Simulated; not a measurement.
# Ir2Sb2S2, a composed functional: a self-consistent calculation at fixed positions

Program: an electronic-structure code (development build), plane waves with its own PAW datasets. The cell is a known structure type with other elements put in, at an estimated volume. It was generated, and needn't be a real material.

## Input

Lengths are in Å, energies in eV and positions fractional. Keys for the starting density, mixing and convergence are left out.

```yaml
crystal:
  lattice:
    - [4.95033673, 0.0, 0.0]
    - [0.0, 5.94487358, 0.0]
    - [0.0, 0.0, 3.66526065]
  atoms:
    - { symbol: Ir, position: [0.2806, 0.0, 0.0] }
    - { symbol: Ir, position: [0.7194, 0.5, 0.5] }
    - { symbol: Sb, position: [0.0412, 0.374, 0.0] }
    - { symbol: Sb, position: [0.9588, 0.874, 0.5] }
    - { symbol: S, position: [0.454, 0.6337, 0.0] }
    - { symbol: S, position: [0.546, 0.1337, 0.5] }
kpoints:
  mp_grid: { grid: [4, 3, 5], shift: [0.5, 0.0, 0.5] }
magnetization:
  spin_polarized: false
scf:
  occupations: { method: fermi_dirac }
  lower_state_search: "off"
hamiltonian:
  pseudopotentials: { kind: paw }
  xc:
    exchange: { pbe: { weight: 1.0, kappa: 0.467, mu: 0.1987 } }
    correlation: pbe
basis:
  ecutwfc: 420
```

## Result

- Free energy: -38481.6952 eV per cell, -6413.6159 eV per atom (its zero depends on the PAW datasets)
- Energy extrapolated to zero smearing: -38481.6931 eV per cell
- Valence electrons: 76
- k-points at the start of the run: 12
- Spin: not polarised

Electrons near each atom are the smooth valence density's integral over a sphere (radii in Å: Ir 1.40, Sb 1.40, S 1.32). The spheres may overlap, only waves up to 11 Å⁻¹ are summed, and the values aren't ionic charges.

| Atom | Electrons |
|---|---|
| Ir 1 | 16.41 |
| Ir 2 | 16.41 |
| Sb 3 | 13.40 |
| Sb 4 | 13.40 |
| S 5 | 5.61 |
| S 6 | 5.61 |

Long-wave Fourier components of the smooth valence density, as its integral over the cell times exp(-iG·r), in electrons:

| h k l | d, Å | Re | Im |
|---|---|---|---|
| 1 0 0 | 4.950 | 9.51 | 0.00 |
| 1 1 0 | 3.804 | -2.33 | -18.6 |
| 1 -1 0 | 3.804 | 2.33 | -18.6 |
| 0 1 1 | 3.120 | 4.18 | -8.96 |
| 0 1 -1 | 3.120 | 4.18 | -8.96 |
| 0 2 0 | 2.972 | 19.0 | 12.5 |
| 1 0 1 | 2.946 | 0.00 | -25.1 |
| 1 0 -1 | 2.946 | 0.00 | -25.1 |
| 1 1 1 | 2.639 | -11.4 | -13.7 |
| 1 1 -1 | 2.639 | -11.4 | -13.7 |
| 1 -1 1 | 2.639 | -11.4 | 13.7 |
| 1 -1 -1 | 2.639 | -11.4 | 13.7 |
| 1 2 0 | 2.548 | -2.87 | 18.3 |
| 1 -2 0 | 2.548 | -2.87 | -18.3 |

This state isn't known to be the ground state.
